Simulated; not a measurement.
# Sn4Sr2Cu2, PBE: a self-consistent calculation at fixed positions

Program: an electronic-structure code (development build), plane waves with its own PAW datasets. The cell is strained, with displaced atoms. It was generated, and needn't be a real material.

## Input

Lengths are in Å, energies in eV and positions fractional. Keys for the starting density, mixing and convergence are left out.

```yaml
crystal:
  lattice:
    - [4.843359, 0.095784, 0.040396]
    - [2.216801, -10.063764, 0.400263]
    - [-0.039954, 0.175744, -4.314225]
  atoms:
    - { symbol: Sn, position: [0.018933, 0.912057, 0.765942] }
    - { symbol: Sn, position: [0.947845, 0.067741, 0.240185] }
    - { symbol: Sr, position: [0.387427, 0.234532, 0.719528] }
    - { symbol: Sr, position: [0.63599, 0.798217, 0.318191] }
    - { symbol: Sn, position: [0.772573, 0.473233, 0.751948] }
    - { symbol: Sn, position: [0.276543, 0.458592, 0.205684] }
    - { symbol: Cu, position: [0.136885, 0.652744, 0.717524] }
    - { symbol: Cu, position: [0.804954, 0.326629, 0.234134] }
kpoints:
  mp_grid: { grid: [4, 2, 4], shift: [0.0, 0.5, 0.0] }
magnetization:
  spin_polarized: false
scf:
  occupations: { method: fermi_dirac }
  lower_state_search: "off"
hamiltonian:
  pseudopotentials: { kind: paw }
  xc: pbe
basis:
  ecutwfc: 420
```

## Result

- Free energy: -44437.0759 eV per cell, -5554.6345 eV per atom (its zero depends on the PAW datasets)
- Energy extrapolated to zero smearing: -44437.0259 eV per cell
- Valence electrons: 114
- k-points at the start of the run: 16
- Spin: not polarised

Electrons near each atom are the smooth valence density's integral over a sphere (radii in Å: Sn 1.40, Sr 1.40, Cu 1.40). The spheres may overlap, only waves up to 11 Å⁻¹ are summed, and the values aren't ionic charges.

| Atom | Electrons |
|---|---|
| Sn 1 | 12.51 |
| Sn 2 | 12.45 |
| Sr 3 | 8.09 |
| Sr 4 | 8.03 |
| Sn 5 | 12.30 |
| Sn 6 | 12.29 |
| Cu 7 | 18.33 |
| Cu 8 | 18.62 |

Long-wave Fourier components of the smooth valence density, as its integral over the cell times exp(-iG·r), in electrons:

| h k l | d, Å | Re | Im |
|---|---|---|---|
| 0 1 0 | 10.082 | -18.1 | -5.76 |
| 0 2 0 | 5.041 | 4.22 | 11.6 |
| 1 0 0 | 4.751 | 28.0 | 6.09 |
| 1 1 0 | 4.663 | 24.4 | 9.47 |
| 0 0 1 | 4.304 | -0.96 | 0.60 |
| 0 1 -1 | 4.076 | 25.3 | -1.96 |
| 1 -1 0 | 4.006 | -9.17 | -3.46 |
| 1 2 0 | 3.853 | -10.7 | -7.37 |
| 0 1 1 | 3.850 | -27.2 | -9.60 |
| 0 2 -1 | 3.408 | -10.8 | 3.30 |
| 0 3 0 | 3.361 | 12.1 | -2.48 |
| 1 1 -1 | 3.223 | 21.9 | 4.35 |
| 1 0 -1 | 3.191 | -17.2 | -6.16 |
| 1 0 1 | 3.188 | 20.2 | 7.33 |

This state isn't known to be the ground state.
